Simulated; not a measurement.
# Rh3LuB, PBE with spin-orbit coupling: a self-consistent calculation at fixed positions

Program: an electronic-structure code (development build), plane waves with its own PAW datasets. The cell is strained, with displaced atoms. It was generated, and needn't be a real material.

## Input

Lengths are in Å, energies in eV and positions fractional. Keys for the starting density, mixing and convergence are left out.

```yaml
crystal:
  lattice:
    - [4.026277, 0.010244, 0.006523]
    - [0.010244, 4.116092, 0.016917]
    - [0.006523, 0.016917, 4.026656]
  atoms:
    - { symbol: Rh, position: [0.005396, 0.489901, 0.531265], spin: 1, spin_axis: [0.00162, 0.0042, 0.99999] }
    - { symbol: Rh, position: [0.530135, 0.014697, 0.518701], spin: 1, spin_axis: [0.00162, 0.0042, 0.99999] }
    - { symbol: Rh, position: [0.505319, 0.493367, 0.027762], spin: 1, spin_axis: [0.00162, 0.0042, 0.99999] }
    - { symbol: Lu, position: [0.998437, 0.994981, 0.019846] }
    - { symbol: B, position: [0.510558, 0.554507, 0.525999] }
kpoints:
  mp_grid: { grid: [5, 5, 5], shift: [0.5, 0.5, 0.5] }
magnetization:
  noncollinear: true
  spin_orbit: true
scf:
  occupations: { method: fermi_dirac }
hamiltonian:
  pseudopotentials: { kind: paw_fr }
  xc: pbe
basis:
  ecutwfc: 420
```

## Result

- Free energy: -34123.0467 eV per cell, -6824.6093 eV per atom (its zero depends on the PAW datasets)
- Energy extrapolated to zero smearing: -34123.0016 eV per cell
- Valence electrons: 79
- k-points at the start of the run: 125
- Spin: spinor wavefunctions, with every site's spin moment under 0.01 μB

Electrons near each atom are the smooth valence density's integral over a sphere (radii in Å: Rh 1.40, Lu 1.40, B 1.15). The spheres may overlap, only waves up to 11 Å⁻¹ are summed, and the values aren't ionic charges.

| Atom | Electrons |
|---|---|
| Rh 1 | 16.69 |
| Rh 2 | 16.71 |
| Rh 3 | 16.68 |
| Lu 4 | 23.13 |
| B 5 | 3.84 |

Long-wave Fourier components of the smooth valence density, as its integral over the cell times exp(-iG·r), in electrons:

| h k l | d, Å | Re | Im |
|---|---|---|---|
| 0 1 0 | 4.116 | 5.00 | -1.29 |
| 0 0 1 | 4.027 | 4.95 | -0.35 |
| 1 0 0 | 4.026 | 5.17 | 2.78 |
| 0 1 1 | 2.890 | 7.69 | -0.07 |
| 1 1 0 | 2.885 | 8.00 | 2.81 |
| 1 -1 0 | 2.871 | 7.71 | 1.27 |
| 0 1 -1 | 2.866 | 7.36 | 2.51 |
| 1 0 1 | 2.852 | 7.55 | -0.84 |
| 1 0 -1 | 2.842 | 7.73 | -1.48 |
| 1 1 1 | 2.354 | 37.9 | -6.73 |
| 1 -1 -1 | 2.341 | 38.4 | 2.91 |
| 1 1 -1 | 2.336 | 37.7 | 4.62 |
| 1 -1 1 | 2.334 | 37.4 | -8.40 |
| 0 2 0 | 2.058 | 33.9 | 0.58 |

This state isn't known to be the ground state.
